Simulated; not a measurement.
# S4GePbCu2, r2SCAN: a self-consistent calculation at fixed positions

Program: an electronic-structure code (development build), plane waves with its own PAW datasets. The cell is a known structure type with other elements put in, at an estimated volume. It was generated, and needn't be a real material.

## Input

Lengths are in Å, energies in eV and positions fractional. Keys for the starting density, mixing and convergence are left out.

```yaml
crystal:
  lattice:
    - [0.0, 5.53819462, 0.0]
    - [5.53819462, 0.0, 0.0]
    - [2.76909731, 2.76909731, -5.32003959]
  atoms:
    - { symbol: S, position: [0.4, 0.4, 0.7358] }
    - { symbol: S, position: [0.6, 0.1358, 0.2642] }
    - { symbol: S, position: [0.8642, 0.8642, 0.7358] }
    - { symbol: S, position: [0.1358, 0.6, 0.2642] }
    - { symbol: Ge, position: [0.5, 0.5, 0.0] }
    - { symbol: Pb, position: [0.0, 0.0, 0.0] }
    - { symbol: Cu, position: [0.75, 0.25, 0.5] }
    - { symbol: Cu, position: [0.25, 0.75, 0.5] }
kpoints:
  mp_grid: { grid: [4, 4, 4], shift: [0.0, 0.0, 0.5] }
magnetization:
  spin_polarized: false
scf:
  occupations: { method: fermi_dirac }
hamiltonian:
  pseudopotentials: { kind: paw }
  xc: r2scan
basis:
  ecutwfc: 500
```

## Result

- Free energy: -33111.3201 eV per cell, -4138.9150 eV per atom (its zero depends on the PAW datasets)
- Energy extrapolated to zero smearing: -33111.2993 eV per cell
- Valence electrons: 90
- k-points at the start of the run: 11
- Spin: not polarised

Electrons near each atom are the smooth valence density's integral over a sphere (radii in Å: S 1.32, Ge 1.40, Pb 1.40, Cu 1.40). The spheres may overlap, only waves up to 11 Å⁻¹ are summed, and the values aren't ionic charges.

| Atom | Electrons |
|---|---|
| S 1 | 5.49 |
| S 2 | 5.49 |
| S 3 | 5.49 |
| S 4 | 5.49 |
| Ge 5 | 13.14 |
| Pb 6 | 12.23 |
| Cu 7 | 18.68 |
| Cu 8 | 18.68 |

Long-wave Fourier components of the smooth valence density, as the integral over the cell of the density times exp(-iG·r), in electrons:

| h k l | d, Å | Re | Im |
|---|---|---|---|
| 0 0 1 | 5.320 | -13.1 | 0.00 |
| 0 1 0 | 4.913 | -2.43 | 0.00 |
| 0 1 1 | 4.913 | -2.43 | 0.00 |
| 1 0 0 | 4.913 | -2.43 | 0.00 |
| 1 0 1 | 4.913 | -2.43 | 0.00 |
| 1 1 1 | 3.916 | -11.8 | 0.00 |
| 1 -1 0 | 3.916 | -11.8 | 0.00 |
| 1 1 0 | 3.154 | 47.5 | 11.3 |
| 1 1 2 | 3.154 | 47.5 | -11.3 |
| 1 -1 1 | 3.154 | 47.5 | 11.3 |
| 1 -1 -1 | 3.154 | 47.5 | -11.3 |
| 0 1 2 | 2.987 | -1.06 | 0.00 |
| 0 1 -1 | 2.987 | -1.06 | 0.00 |
| 1 0 2 | 2.987 | -1.06 | 0.00 |

This state isn't known to be the ground state.
